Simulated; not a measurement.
# Ba2S6, PBEsol: a self-consistent calculation at fixed positions

Program: an electronic-structure code (development build), plane waves with its own PAW datasets. The cell is a known structure type with other elements put in, then strained and with its atoms displaced. It was generated, and needn't be a real material.

## Input

Lengths are in Å, energies in eV and positions fractional. Keys for the starting density, mixing and convergence are left out.

```yaml
crystal:
  lattice:
    - [7.085924, 0.18967, 0.059007]
    - [0.18967, 7.143677, 0.073673]
    - [0.034443, 0.043003, 4.159303]
  atoms:
    - { symbol: Ba, position: [0.989834, 0.993198, 0.046209] }
    - { symbol: Ba, position: [0.509576, 0.506781, 0.022728] }
    - { symbol: S, position: [0.199548, 0.688907, 0.485025] }
    - { symbol: S, position: [0.680721, 0.832186, 0.54877] }
    - { symbol: S, position: [0.798998, 0.305977, 0.502016] }
    - { symbol: S, position: [0.317482, 0.1904, 0.510705] }
    - { symbol: S, position: [0.030493, 0.482277, 0.258591] }
    - { symbol: S, position: [0.484718, 0.99099, 0.832243] }
kpoints:
  mp_grid: { grid: [3, 3, 4], shift: [0.5, 0.0, 0.5] }
magnetization:
  spin_polarized: false
scf:
  occupations: { method: fermi_dirac, width: 0.1261 }
  lower_state_search: "off"
hamiltonian:
  pseudopotentials: { kind: paw }
  xc: pbesol
basis:
  ecutwfc: 420
```

## Result

- Free energy: -17042.8800 eV per cell, -2130.3600 eV per atom (its zero depends on the PAW datasets)
- Energy extrapolated to zero smearing: -17042.8616 eV per cell
- Valence electrons: 56
- k-points at the start of the run: 18
- Spin: not polarised

Electrons near each atom are the smooth valence density's integral over a sphere (radii in Å: Ba 1.40, S 1.32). The spheres may overlap, only waves up to 11 Å⁻¹ are summed, and the values aren't ionic charges.

| Atom | Electrons |
|---|---|
| Ba 1 | 7.33 |
| Ba 2 | 7.34 |
| S 3 | 5.26 |
| S 4 | 5.33 |
| S 5 | 5.18 |
| S 6 | 5.19 |
| S 7 | 5.18 |
| S 8 | 5.31 |

Long-wave Fourier components of the smooth valence density, as its integral over the cell times exp(-iG·r), in electrons:

| h k l | d, Å | Re | Im |
|---|---|---|---|
| 0 1 0 | 7.135 | 0.76 | -0.01 |
| 1 0 0 | 7.078 | -1.23 | -0.50 |
| 1 1 0 | 5.164 | 2.20 | 0.44 |
| 1 -1 0 | 4.897 | 1.02 | 1.66 |
| 0 0 1 | 4.158 | -3.26 | -1.68 |
| 0 1 1 | 3.624 | 0.43 | 6.96 |
| 1 0 1 | 3.610 | -2.56 | -6.66 |
| 0 2 0 | 3.567 | 6.15 | 1.50 |
| 0 1 -1 | 3.562 | 2.01 | -5.04 |
| 1 0 -1 | 3.561 | 0.05 | 7.62 |
| 2 0 0 | 3.539 | 5.16 | -0.65 |
| 1 1 1 | 3.281 | 8.26 | -3.31 |
| 1 2 0 | 3.256 | -7.65 | 0.85 |
| 2 1 0 | 3.239 | 7.24 | 2.76 |

This state isn't known to be the ground state.
